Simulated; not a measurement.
# Ag2O2, a composed functional: a self-consistent calculation at fixed positions

Program: an electronic-structure code (development build), plane waves with its own PAW datasets. The cell matches entry 1509488 of the Crystallography Open Database, at 1.022 times its volume per atom.

## Input

Lengths are in Å, energies in eV and positions fractional. Keys for the starting density, mixing and convergence are left out.

```yaml
crystal:
  lattice:
    - [2.94731155, 1.75166603, 0.0]
    - [2.94731155, -1.75166603, 0.0]
    - [1.66441513, 0.0, -5.27884048]
  atoms:
    - { symbol: Ag, position: [0.5, 0.0, 0.0] }
    - { symbol: Ag, position: [0.0, 0.5, 0.5] }
    - { symbol: O, position: [0.084, 0.916, 0.75] }
    - { symbol: O, position: [0.916, 0.084, 0.25] }
kpoints:
  mp_grid: { grid: [6, 6, 4], shift: [0.0, 0.0, 0.5] }
magnetization:
  spin_polarized: false
scf:
  occupations: { method: fermi_dirac, width: 0.0105 }
  lower_state_search: "off"
hamiltonian:
  pseudopotentials: { kind: paw }
  xc:
    exchange: { pbe: { weight: 1.0, kappa: 0.499, mu: 0.1728 } }
    correlation: lda
basis:
  ecutwfc: 420
```

## Result

- Free energy: -16337.9584 eV per cell, -4084.4896 eV per atom (its zero depends on the PAW datasets)
- Energy extrapolated to zero smearing: -16337.9577 eV per cell
- Valence electrons: 50
- k-points at the start of the run: 42
- Spin: not polarised

Electrons near each atom are the smooth valence density's integral over a sphere (radii in Å: Ag 1.40, O 0.95). The spheres may overlap, only waves up to 11 Å⁻¹ are summed, and the values aren't ionic charges.

| Atom | Electrons |
|---|---|
| Ag 1 | 18.10 |
| Ag 2 | 18.10 |
| O 3 | 5.55 |
| O 4 | 5.55 |

Long-wave Fourier components of the smooth valence density, as its integral over the cell times exp(-iG·r), in electrons:

| h k l | d, Å | Re | Im |
|---|---|---|---|
| 0 1 0 | 2.973 | 7.52 | 0.00 |
| 1 0 0 | 2.973 | 7.52 | 0.00 |
| 1 1 0 | 2.811 | -15.5 | 0.00 |
| 0 1 1 | 2.787 | 19.5 | 0.00 |
| 1 0 1 | 2.787 | -19.5 | 0.00 |
| 0 0 2 | 2.639 | 14.7 | 0.00 |
| 0 1 -1 | 2.431 | 24.9 | 0.00 |
| 1 0 -1 | 2.431 | -24.9 | 0.00 |
| 1 1 2 | 2.300 | -27.0 | 0.00 |
| 0 1 2 | 2.151 | -5.59 | 0.00 |
| 1 0 2 | 2.151 | -5.59 | 0.00 |
| 0 1 -2 | 1.834 | -4.61 | 0.00 |
| 1 0 -2 | 1.834 | -4.61 | 0.00 |
| 1 -1 0 | 1.752 | -11.4 | 0.00 |

This state isn't known to be the ground state.
